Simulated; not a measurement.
# SnPd2, PBE: a self-consistent calculation at fixed positions

Program: an electronic-structure code (development build), plane waves with its own PAW datasets. The cell is a crystal's, with a point defect. It was generated, and needn't be a real material.

## Input

Lengths are in Å, energies in eV and positions fractional. Keys for the starting density, mixing and convergence are left out.

```yaml
crystal:
  lattice:
    - [-0.008229, 3.306009, 3.311109]
    - [3.308157, -0.00667, 3.309549]
    - [3.296528, 3.292821, 0.004959]
  atoms:
    - { symbol: Sn, position: [0.49737, 0.4987, 0.513722] }
    - { symbol: Pd, position: [0.237301, 0.254304, 0.252791] }
    - { symbol: Pd, position: [0.728201, 0.740975, 0.762984] }
kpoints:
  mp_grid: { grid: [5, 5, 5], shift: [0.0, 0.0, 0.5] }
magnetization:
  spin_polarized: false
scf:
  occupations: { method: fermi_dirac, width: 0.0498 }
  lower_state_search: "off"
hamiltonian:
  pseudopotentials: { kind: paw }
  xc: pbe
basis:
  ecutwfc: 420
```

## Result

- Free energy: -19970.3630 eV per cell, -6656.7877 eV per atom (its zero depends on the PAW datasets)
- Energy extrapolated to zero smearing: -19970.3535 eV per cell
- Valence electrons: 50
- k-points at the start of the run: 63
- Spin: not polarised

Electrons near each atom are the smooth valence density's integral over a sphere (radii in Å: Sn 1.40, Pd 1.40). The spheres may overlap, only waves up to 11 Å⁻¹ are summed, and the values aren't ionic charges.

| Atom | Electrons |
|---|---|
| Sn 1 | 12.18 |
| Pd 2 | 17.05 |
| Pd 3 | 17.06 |

Long-wave Fourier components of the smooth valence density, as its integral over the cell times exp(-iG·r), in electrons:

| h k l | d, Å | Re | Im |
|---|---|---|---|
| 1 0 0 | 3.826 | -10.4 | -0.24 |
| 0 1 0 | 3.824 | -10.8 | -0.10 |
| 1 1 1 | 3.813 | -8.55 | 0.67 |
| 0 0 1 | 3.806 | -8.71 | 0.79 |
| 1 1 0 | 3.308 | -16.0 | -2.86 |
| 0 1 1 | 3.306 | -16.2 | 0.18 |
| 1 0 1 | 3.303 | -16.2 | -2.10 |
| 1 -1 0 | 2.344 | 24.6 | 1.77 |
| 1 2 1 | 2.340 | 24.5 | 1.28 |
| 2 1 1 | 2.340 | 24.3 | 3.03 |
| 1 0 -1 | 2.337 | 24.3 | 3.52 |
| 0 1 -1 | 2.335 | 24.5 | 1.77 |
| 1 1 2 | 2.330 | 24.4 | -0.48 |
| 0 2 1 | 1.997 | -4.38 | 0.35 |

This state isn't known to be the ground state.
